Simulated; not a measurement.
# Sb2F6, r2SCAN: a self-consistent calculation at fixed positions

Program: an electronic-structure code (development build), plane waves with its own PAW datasets. The cell is strained, with displaced atoms. It was generated, and needn't be a real material.

## Input

Lengths are in Å, energies in eV and positions fractional. Keys for the starting density, mixing and convergence are left out.

```yaml
crystal:
  lattice:
    - [2.398042, 3.671294, -0.06765]
    - [2.45129, -3.706626, 0.052339]
    - [0.022456, 0.116773, -7.135492]
  atoms:
    - { symbol: Sb, position: [0.207389, 0.77979, 0.74818] }
    - { symbol: Sb, position: [0.8016, 0.211933, 0.25267] }
    - { symbol: F, position: [0.612544, 0.70069, 0.753442] }
    - { symbol: F, position: [0.711423, 0.60777, 0.248391] }
    - { symbol: F, position: [0.031916, 0.444801, 0.93318] }
    - { symbol: F, position: [0.039058, 0.438665, 0.563747] }
    - { symbol: F, position: [0.448976, 0.047556, 0.073846] }
    - { symbol: F, position: [0.445873, 0.035524, 0.424547] }
kpoints:
  mp_grid: { grid: [5, 5, 3], shift: [0.5, 0.0, 0.0] }
magnetization:
  spin_polarized: false
scf:
  occupations: { method: fermi_dirac }
  lower_state_search: "off"
hamiltonian:
  pseudopotentials: { kind: paw }
  xc: r2scan
basis:
  ecutwfc: 500
```

## Result

- Free energy: -17859.0370 eV per cell, -2232.3796 eV per atom (its zero depends on the PAW datasets)
- Energy extrapolated to zero smearing: -17859.0370 eV per cell
- Valence electrons: 72
- k-points at the start of the run: 38
- Spin: not polarised

Electrons near each atom are the smooth valence density's integral over a sphere (radii in Å: Sb 1.40, F 0.96). The spheres may overlap, only waves up to 11 Å⁻¹ are summed, and the values aren't ionic charges.

| Atom | Electrons |
|---|---|
| Sb 1 | 13.37 |
| Sb 2 | 13.42 |
| F 3 | 6.77 |
| F 4 | 6.77 |
| F 5 | 6.78 |
| F 6 | 6.79 |
| F 7 | 6.77 |
| F 8 | 6.80 |

Long-wave Fourier components of the smooth valence density, as the integral over the cell of the density times exp(-iG·r), in electrons:

| h k l | d, Å | Re | Im |
|---|---|---|---|
| 0 0 1 | 7.133 | -0.14 | -0.76 |
| 0 1 0 | 4.079 | -1.71 | 2.14 |
| 1 0 0 | 4.024 | 0.39 | 2.95 |
| 1 -1 0 | 3.687 | -27.3 | 0.41 |
| 0 0 2 | 3.566 | -16.5 | 0.45 |
| 0 1 -1 | 3.560 | 20.5 | 7.14 |
| 1 0 1 | 3.541 | 19.6 | 6.34 |
| 0 1 1 | 3.522 | -20.9 | -7.07 |
| 1 0 -1 | 3.470 | -19.9 | -5.44 |
| 1 -1 1 | 3.320 | -2.33 | -0.35 |
| 1 -1 -1 | 3.233 | 2.94 | -0.94 |
| 0 1 -2 | 2.702 | 1.37 | -12.2 |
| 1 0 2 | 2.701 | 0.80 | -11.6 |
| 0 1 2 | 2.668 | 1.20 | -12.2 |

This state isn't known to be the ground state.
